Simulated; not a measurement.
# Ir4Tl8Tb4, PBE: a self-consistent calculation at fixed positions

Program: an electronic-structure code (development build), plane waves with its own PAW datasets. The cell is disordered. It was generated, and needn't be a real material.

## Input

Lengths are in Å, energies in eV and positions fractional. Keys for the starting density, mixing and convergence are left out.

```yaml
crystal:
  lattice:
    - [7.748484, 0.811951, 0.016154]
    - [-0.616364, 7.568294, -0.094834]
    - [0.361696, 0.057728, 7.091153]
  atoms:
    - { symbol: Ir, position: [0.50206, 0.256025, 0.993466] }
    - { symbol: Ir, position: [0.135862, 0.912692, 0.297349] }
    - { symbol: Ir, position: [0.449113, 0.455718, 0.331542] }
    - { symbol: Ir, position: [0.882528, 0.349438, 0.686896] }
    - { symbol: Tl, position: [0.8825, 0.671042, 0.500025] }
    - { symbol: Tl, position: [0.006251, 0.71411, 0.007967] }
    - { symbol: Tl, position: [0.114503, 0.140597, 0.987541] }
    - { symbol: Tl, position: [0.123987, 0.889677, 0.687542] }
    - { symbol: Tl, position: [0.145687, 0.268333, 0.40982] }
    - { symbol: Tl, position: [0.641799, 0.591927, 0.859654] }
    - { symbol: Tb, position: [0.828465, 0.39138, 0.181456] }
    - { symbol: Tb, position: [0.740943, 0.958332, 0.235426] }
    - { symbol: Tl, position: [0.404957, 0.899684, 0.017276] }
    - { symbol: Tl, position: [0.415315, 0.029992, 0.499569] }
    - { symbol: Tb, position: [0.270259, 0.493236, 0.748293] }
    - { symbol: Tb, position: [0.729489, 0.982046, 0.753789] }
kpoints:
  mp_grid: { grid: [3, 3, 3], shift: [0.0, 0.0, 0.5] }
magnetization:
  spin_polarized: false
scf:
  occupations: { method: fermi_dirac }
  lower_state_search: "off"
hamiltonian:
  pseudopotentials: { kind: paw }
  xc: pbe
basis:
  ecutwfc: 420
```

## Result

- Free energy: -179043.6199 eV per cell, -11190.2262 eV per atom (its zero depends on the PAW datasets)
- Energy extrapolated to zero smearing: -179041.8299 eV per cell
- Valence electrons: 248
- k-points at the start of the run: 14
- Spin: not polarised

Electrons near each atom are the smooth valence density's integral over a sphere (radii in Å: Ir 1.40, Tl 1.40, Tb 1.40). The spheres may overlap, only waves up to 11 Å⁻¹ are summed, and the values aren't ionic charges.

| Atom | Electrons |
|---|---|
| Ir 1 | 15.70 |
| Ir 2 | 15.89 |
| Ir 3 | 15.57 |
| Ir 4 | 15.71 |
| Tl 5 | 11.42 |
| Tl 6 | 11.48 |
| Tl 7 | 11.41 |
| Tl 8 | 11.54 |
| Tl 9 | 11.43 |
| Tl 10 | 11.39 |
| Tb 11 | 16.88 |
| Tb 12 | 16.88 |
| Tl 13 | 11.42 |
| Tl 14 | 11.40 |
| Tb 15 | 16.82 |
| Tb 16 | 16.91 |

Long-wave Fourier components of the smooth valence density, as its integral over the cell times exp(-iG·r), in electrons:

| h k l | d, Å | Re | Im |
|---|---|---|---|
| 1 0 0 | 7.778 | 11.5 | 5.43 |
| 0 1 0 | 7.592 | 9.58 | -10.2 |
| 0 0 1 | 7.090 | 10.8 | 0.60 |
| 1 1 0 | 5.498 | 0.47 | 7.76 |
| 1 0 1 | 5.386 | -11.9 | 11.2 |
| 1 -1 0 | 5.370 | 4.30 | -15.5 |
| 0 1 -1 | 5.207 | 7.62 | 7.47 |
| 0 1 1 | 5.157 | -2.75 | -13.3 |
| 1 0 -1 | 5.105 | -13.6 | 8.03 |
| 1 1 1 | 4.411 | 0.02 | -5.44 |
| 1 -1 1 | 4.374 | -25.2 | -15.0 |
| 1 1 -1 | 4.281 | 15.9 | 6.88 |
| 1 -1 -1 | 4.193 | 14.3 | 0.80 |
| 2 0 0 | 3.889 | -11.9 | 6.20 |

This state isn't known to be the ground state.
